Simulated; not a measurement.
# N2Th2, PBE: a self-consistent calculation at fixed positions

Program: an electronic-structure code (development build), plane waves with its own PAW datasets. The cell is strained, with displaced atoms. It was generated, and needn't be a real material.

## Input

Lengths are in Å, energies in eV and positions fractional. Keys for the starting density, mixing and convergence are left out.

```yaml
crystal:
  lattice:
    - [-2.573701, 5.139468, 2.590172]
    - [2.582043, 0.010899, 2.576717]
    - [2.605768, 2.59218, -0.012826]
  atoms:
    - { symbol: "N", position: [0.03231, 0.965314, 0.971449] }
    - { symbol: "N", position: [0.480027, 0.430452, 0.02194] }
    - { symbol: Th, position: [0.239903, 0.762701, 0.507992] }
    - { symbol: Th, position: [0.74536, 0.25889, 0.521429] }
kpoints:
  mp_grid: { grid: [3, 6, 6], shift: [0.0, 0.5, 0.5] }
magnetization:
  spin_polarized: false
scf:
  occupations: { method: fermi_dirac }
  lower_state_search: "off"
hamiltonian:
  pseudopotentials: { kind: paw }
  xc: pbe
basis:
  ecutwfc: 420
```

## Result

- Free energy: -27240.9253 eV per cell, -6810.2313 eV per atom (its zero depends on the PAW datasets)
- Energy extrapolated to zero smearing: -27240.8920 eV per cell
- Valence electrons: 34
- k-points at the start of the run: 54
- Spin: not polarised

Electrons near each atom are the smooth valence density's integral over a sphere (radii in Å: N 1.02, Th 1.40). The spheres may overlap, only waves up to 11 Å⁻¹ are summed, and the values aren't ionic charges.

| Atom | Electrons |
|---|---|
| N 1 | 4.89 |
| N 2 | 4.86 |
| Th 3 | 8.80 |
| Th 4 | 8.64 |

Long-wave Fourier components of the smooth valence density, as its integral over the cell times exp(-iG·r), in electrons:

| h k l | d, Å | Re | Im |
|---|---|---|---|
| 1 0 0 | 5.960 | 0.25 | -1.52 |
| 0 1 1 | 3.126 | 0.09 | 0.21 |
| 1 0 1 | 3.125 | -0.51 | 0.07 |
| 0 1 0 | 3.111 | 0.36 | -0.68 |
| 0 0 1 | 3.006 | -0.83 | 0.87 |
| 1 1 1 | 2.986 | -1.03 | 2.98 |
| 2 0 0 | 2.980 | -1.07 | -1.22 |
| 1 -1 0 | 2.970 | -1.08 | -3.37 |
| 1 -1 -1 | 2.592 | 10.9 | -1.17 |
| 1 1 0 | 2.586 | 11.0 | 1.57 |
| 2 0 1 | 2.578 | 11.3 | -0.34 |
| 1 0 -1 | 2.389 | 0.01 | -1.74 |
| 2 1 1 | 2.369 | 0.16 | -1.44 |
| 2 -1 0 | 2.358 | -0.66 | -1.11 |

This state isn't known to be the ground state.
